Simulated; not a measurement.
# O6HfNa3H6Mo6Se8, a composed functional: a self-consistent calculation at fixed positions

Program: an electronic-structure code (development build), plane waves with its own PAW datasets. The cell is a stack of two films. It was generated, and needn't be a real material.

## Input

Lengths are in Å, energies in eV and positions fractional. Keys for the starting density, mixing and convergence are left out.

```yaml
crystal:
  lattice:
    - [6.258145, -0.009916, 0.055947]
    - [-0.011407, 6.157526, -0.150481]
    - [0.1096, -0.29168, 11.973615]
  atoms:
    - { symbol: O, position: [0.398658, 0.117672, 0.093549] }
    - { symbol: O, position: [0.183971, 0.626622, 0.206348] }
    - { symbol: O, position: [0.559648, 0.541471, 0.005587] }
    - { symbol: O, position: [0.860038, 0.898588, 0.117164] }
    - { symbol: O, position: [0.56695, 0.899061, 0.285455] }
    - { symbol: O, position: [0.686656, 0.476315, 0.206938] }
    - { symbol: Hf, position: [0.862433, 0.76758, 0.255963] }
    - { symbol: Na, position: [0.025928, 0.261436, 0.150014] }
    - { symbol: Na, position: [0.215918, 0.750822, 0.06149] }
    - { symbol: H, position: [0.531569, 0.109431, 0.125176] }
    - { symbol: H, position: [0.297775, 0.6158, 0.257408] }
    - { symbol: H, position: [0.685304, 0.542903, 0.047344] }
    - { symbol: H, position: [0.716501, 0.915264, 0.077456] }
    - { symbol: H, position: [0.405622, 0.897248, 0.250018] }
    - { symbol: H, position: [0.588083, 0.457925, 0.161682] }
    - { symbol: Mo, position: [0.147003, 0.315831, 0.790001] }
    - { symbol: Mo, position: [0.471915, 0.122412, 0.698295] }
    - { symbol: Mo, position: [0.343623, 0.45646, 0.597444] }
    - { symbol: Mo, position: [0.671225, 0.490529, 0.718867] }
    - { symbol: Mo, position: [0.340936, 0.670177, 0.808527] }
    - { symbol: Mo, position: [0.503407, 0.318935, 0.922301] }
    - { symbol: Na, position: [0.905145, 0.885069, 0.453605] }
    - { symbol: Se, position: [0.020732, 0.650441, 0.674277] }
    - { symbol: Se, position: [0.284666, 0.020683, 0.912132] }
    - { symbol: Se, position: [0.691329, 0.275935, 0.531127] }
    - { symbol: Se, position: [0.801238, 0.12773, 0.836724] }
    - { symbol: Se, position: [0.537286, 0.767083, 0.604824] }
    - { symbol: Se, position: [0.15608, 0.517888, 0.371384] }
    - { symbol: Se, position: [0.150286, 0.121226, 0.588603] }
    - { symbol: Se, position: [0.669297, 0.648533, 0.930947] }
kpoints:
  mp_grid: { grid: [3, 3, 2], shift: [0.0, 0.0, 0.5] }
magnetization:
  spin_polarized: false
scf:
  occupations: { method: fermi_dirac }
  lower_state_search: "off"
hamiltonian:
  pseudopotentials: { kind: paw }
  xc: { exchange: r2scan, correlation: pbe }
basis:
  ecutwfc: 500
```

## Result

- Free energy: -97315.2789 eV per cell, -3243.8426 eV per atom (its zero depends on the PAW datasets)
- Energy extrapolated to zero smearing: -97315.1316 eV per cell
- Valence electrons: 307
- k-points at the start of the run: 9
- Spin: not polarised

Electrons near each atom are the smooth valence density's integral over a sphere (radii in Å: O 0.95, Hf 1.40, Na 1.40, H 0.66, Mo 1.40, Se 1.40). The spheres may overlap, only waves up to 11 Å⁻¹ are summed, and the values aren't ionic charges.

| Atom | Electrons |
|---|---|
| O 1 | 5.87 |
| O 2 | 5.98 |
| O 3 | 7.20 |
| O 4 | 5.94 |
| O 5 | 5.76 |
| O 6 | 5.99 |
| Hf 7 | 24.27 |
| Na 8 | 8.21 |
| Na 9 | 8.73 |
| H 10 | 1.20 |
| H 11 | 1.15 |
| H 12 | 1.20 |
| H 13 | 0.89 |
| H 14 | 0.75 |
| H 15 | 1.50 |
| Mo 16 | 12.94 |
| Mo 17 | 13.06 |
| Mo 18 | 13.23 |
| Mo 19 | 13.14 |
| Mo 20 | 13.01 |
| Mo 21 | 13.98 |
| Na 22 | 8.45 |
| Se 23 | 15.37 |
| Se 24 | 15.55 |
| Se 25 | 15.20 |
| Se 26 | 15.34 |
| Se 27 | 15.63 |
| Se 28 | 15.13 |
| Se 29 | 15.39 |
| Se 30 | 18.24 |

Long-wave Fourier components of the smooth valence density, as its integral over the cell times exp(-iG·r), in electrons:

| h k l | d, Å | Re | Im |
|---|---|---|---|
| 0 0 1 | 11.961 | 2.52 | 50.1 |
| 1 0 0 | 6.257 | -12.2 | 1.34 |
| 0 1 0 | 6.152 | -21.6 | 15.7 |
| 0 0 2 | 5.981 | -25.9 | -16.6 |
| 1 0 1 | 5.586 | 1.00 | -38.1 |
| 0 1 -1 | 5.583 | -30.0 | 7.78 |
| 1 0 -1 | 5.504 | -35.2 | 40.2 |
| 0 1 1 | 5.365 | 46.4 | -2.02 |
| 0 1 -2 | 4.397 | 11.8 | -21.4 |
| 1 -1 0 | 4.393 | 22.3 | -11.2 |
| 1 1 0 | 4.381 | -6.63 | 13.9 |
| 1 0 2 | 4.363 | -30.6 | -6.94 |
| 1 0 -2 | 4.285 | -20.8 | -8.45 |
| 1 -1 1 | 4.188 | 9.38 | -20.7 |

This state isn't known to be the ground state.
